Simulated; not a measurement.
# S2NiLi2, BLYP: a self-consistent calculation at fixed positions

Program: an electronic-structure code (development build), plane waves with its own PAW datasets. The cell is a known structure type with other elements put in, at an estimated volume. It was generated, and needn't be a real material.

## Input

Lengths are in Å, energies in eV and positions fractional. Keys for the starting density, mixing and convergence are left out.

```yaml
crystal:
  lattice:
    - [0.0, 0.0, 2.92793446]
    - [3.96960317, -2.94804379, 1.46396773]
    - [3.96960317, 2.94804379, -1.46396773]
  atoms:
    - { symbol: S, position: [0.705, 0.795, 0.205] }
    - { symbol: S, position: [0.295, 0.205, 0.795] }
    - { symbol: Ni, position: [0.0, 0.0, 0.0] }
    - { symbol: Li, position: [0.5, 0.685, 0.685] }
    - { symbol: Li, position: [0.5, 0.315, 0.315] }
kpoints:
  mp_grid: { grid: [7, 4, 4], shift: [0.0, 0.5, 0.5] }
magnetization:
  spin_polarized: false
scf:
  occupations: { method: gaussian, width: 0.0186 }
  lower_state_search: "off"
hamiltonian:
  pseudopotentials: { kind: paw }
  xc: blyp
basis:
  ecutwfc: 420
```

## Result

- Free energy: -8071.9028 eV per cell, -1614.3806 eV per atom (its zero depends on the PAW datasets)
- Energy extrapolated to zero smearing: -8071.9028 eV per cell
- Valence electrons: 36
- k-points at the start of the run: 36
- Spin: not polarised

Electrons near each atom are the smooth valence density's integral over a sphere (radii in Å: S 1.32, Ni 1.38, Li 1.40). The spheres may overlap, only waves up to 11 Å⁻¹ are summed, and the values aren't ionic charges.

| Atom | Electrons |
|---|---|
| S 1 | 6.31 |
| S 2 | 6.31 |
| Ni 3 | 19.93 |
| Li 4 | 2.59 |
| Li 5 | 2.59 |

Long-wave Fourier components of the smooth valence density, as its integral over the cell times exp(-iG·r), in electrons:

| h k l | d, Å | Re | Im |
|---|---|---|---|
| 0 1 0 | 4.734 | 16.5 | 0.00 |
| 0 0 1 | 4.734 | 16.5 | 0.00 |
| 0 1 1 | 3.970 | 19.9 | 0.00 |
| 0 1 -1 | 2.948 | 12.6 | 0.00 |
| 1 0 -1 | 2.747 | 9.77 | 0.00 |
| 1 1 0 | 2.747 | 9.77 | 0.00 |
| 1 0 0 | 2.622 | 8.29 | 0.00 |
| 1 1 -1 | 2.622 | 8.29 | 0.00 |
| 0 2 1 | 2.414 | 16.0 | 0.00 |
| 0 1 2 | 2.414 | 16.0 | 0.00 |
| 0 2 0 | 2.367 | 7.07 | 0.00 |
| 0 0 2 | 2.367 | 7.07 | 0.00 |
| 1 0 -2 | 2.188 | 12.8 | 0.00 |
| 1 1 1 | 2.188 | 12.8 | 0.00 |

This state isn't known to be the ground state.
